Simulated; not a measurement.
# Zr4CuSi4, r2SCAN: a self-consistent calculation at fixed positions

Program: an electronic-structure code (development build), plane waves with its own PAW datasets. The cell is a known structure type with other elements put in, then strained and with its atoms displaced. It was generated, and needn't be a real material.

## Input

Lengths are in Å, energies in eV and positions fractional. Keys for the starting density, mixing and convergence are left out.

```yaml
crystal:
  lattice:
    - [0.024347, 3.552852, 0.006793]
    - [4.551317, -1.744953, -0.056604]
    - [-1.687492, 1.74935, -7.819352]
  atoms:
    - { symbol: Zr, position: [0.13059, 0.857991, 0.586058] }
    - { symbol: Zr, position: [0.836006, 0.135361, 0.366703] }
    - { symbol: Zr, position: [0.710921, 0.383745, 0.854442] }
    - { symbol: Zr, position: [0.184619, 0.654737, 0.160336] }
    - { symbol: Cu, position: [0.0083, 0.025756, 7.6e-05] }
    - { symbol: Si, position: [0.43466, 0.388218, 0.632932] }
    - { symbol: Si, position: [0.667196, 0.656254, 0.380801] }
    - { symbol: Si, position: [0.457503, 0.771846, 0.849069] }
    - { symbol: Si, position: [0.474434, 0.256449, 0.143005] }
kpoints:
  mp_grid: { grid: [6, 4, 3], shift: [0.0, 0.0, 0.0] }
magnetization:
  spin_polarized: false
scf:
  occupations: { method: fermi_dirac }
  lower_state_search: "off"
hamiltonian:
  pseudopotentials: { kind: paw }
  xc: r2scan
basis:
  ecutwfc: 500
```

## Result

- Free energy: -25968.0430 eV per cell, -2885.3381 eV per atom (its zero depends on the PAW datasets)
- Energy extrapolated to zero smearing: -25967.9881 eV per cell
- Valence electrons: 83
- k-points at the start of the run: 38
- Spin: not polarised

Electrons near each atom are the smooth valence density's integral over a sphere (radii in Å: Zr 1.40, Cu 1.40, Si 1.40). The spheres may overlap, only waves up to 11 Å⁻¹ are summed, and the values aren't ionic charges.

| Atom | Electrons |
|---|---|
| Zr 1 | 10.56 |
| Zr 2 | 10.60 |
| Zr 3 | 10.68 |
| Zr 4 | 10.67 |
| Cu 5 | 19.42 |
| Si 6 | 4.31 |
| Si 7 | 4.57 |
| Si 8 | 4.20 |
| Si 9 | 4.48 |

Long-wave Fourier components of the smooth valence density, as its integral over the cell times exp(-iG·r), in electrons:

| h k l | d, Å | Re | Im |
|---|---|---|---|
| 0 0 1 | 7.842 | 13.4 | -2.74 |
| 0 1 0 | 4.471 | 13.4 | -0.66 |
| 0 1 -1 | 4.270 | 2.81 | -1.80 |
| 0 0 2 | 3.921 | 12.4 | 1.33 |
| 0 1 1 | 3.586 | 5.53 | -6.04 |
| 1 0 0 | 3.297 | 19.4 | 0.49 |
| 0 1 -2 | 3.294 | 5.55 | -0.46 |
| 1 -1 1 | 3.264 | 21.6 | 3.83 |
| 1 0 1 | 3.194 | 7.03 | -4.85 |
| 1 -1 0 | 3.173 | 5.14 | -3.69 |
| 1 0 -1 | 2.905 | 11.2 | 3.17 |
| 1 -1 2 | 2.875 | 10.5 | 0.11 |
| 1 0 2 | 2.706 | -2.93 | -5.21 |
| 1 -1 -1 | 2.699 | 0.39 | -2.38 |

This state isn't known to be the ground state.
